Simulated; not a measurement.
# TlAg2S2, BLYP: a self-consistent calculation at fixed positions

Program: an electronic-structure code (development build), plane waves with its own PAW datasets. The cell is a known structure type with other elements put in, then strained and with its atoms displaced. It was generated, and needn't be a real material.

## Input

Lengths are in Å, energies in eV and positions fractional. Keys for the starting density, mixing and convergence are left out.

```yaml
crystal:
  lattice:
    - [0.034006, 4.055961, 0.109237]
    - [3.779276, 0.034006, -0.032098]
    - [1.963488, 1.851517, -6.794881]
  atoms:
    - { symbol: Tl, position: [0.030238, 0.010727, 0.975327] }
    - { symbol: Ag, position: [0.743583, 0.294712, 0.465216] }
    - { symbol: Ag, position: [0.235428, 0.645126, 0.495046] }
    - { symbol: S, position: [0.286903, 0.351706, 0.293736] }
    - { symbol: S, position: [0.66051, 0.569216, 0.724357] }
kpoints:
  mp_grid: { grid: [5, 5, 3], shift: [0.0, 0.0, 0.0] }
magnetization:
  spin_polarized: false
scf:
  occupations: { method: gaussian, width: 0.0739 }
  lower_state_search: "off"
hamiltonian:
  pseudopotentials: { kind: paw }
  xc: blyp
basis:
  ecutwfc: 420
```

## Result

- Free energy: -28494.2408 eV per cell, -5698.8482 eV per atom (its zero depends on the PAW datasets)
- Energy extrapolated to zero smearing: -28494.2374 eV per cell
- Valence electrons: 63
- k-points at the start of the run: 38
- Spin: not polarised

Electrons near each atom are the smooth valence density's integral over a sphere (radii in Å: Tl 1.40, Ag 1.40, S 1.32). The spheres may overlap, only waves up to 11 Å⁻¹ are summed, and the values aren't ionic charges.

| Atom | Electrons |
|---|---|
| Tl 1 | 11.16 |
| Ag 2 | 18.56 |
| Ag 3 | 18.67 |
| S 4 | 5.83 |
| S 5 | 5.37 |

Long-wave Fourier components of the smooth valence density, as its integral over the cell times exp(-iG·r), in electrons:

| h k l | d, Å | Re | Im |
|---|---|---|---|
| 0 0 1 | 6.825 | -25.4 | -2.43 |
| 1 0 0 | 3.943 | 6.40 | -2.03 |
| 1 0 1 | 3.826 | 4.48 | -0.62 |
| 0 1 1 | 3.658 | 15.1 | 3.37 |
| 0 1 0 | 3.625 | -9.64 | -4.28 |
| 0 0 2 | 3.413 | 27.7 | 9.71 |
| 1 0 -1 | 3.112 | 9.11 | -1.04 |
| 1 0 2 | 2.946 | 6.69 | -0.25 |
| 0 1 2 | 2.932 | 5.13 | -0.67 |
| 0 1 -1 | 2.882 | 23.2 | 0.54 |
| 1 1 1 | 2.788 | -9.70 | -7.16 |
| 1 -1 0 | 2.738 | -10.9 | 1.53 |
| 1 1 0 | 2.604 | 23.8 | 3.08 |
| 1 -1 -1 | 2.587 | 23.4 | -6.70 |

This state isn't known to be the ground state.
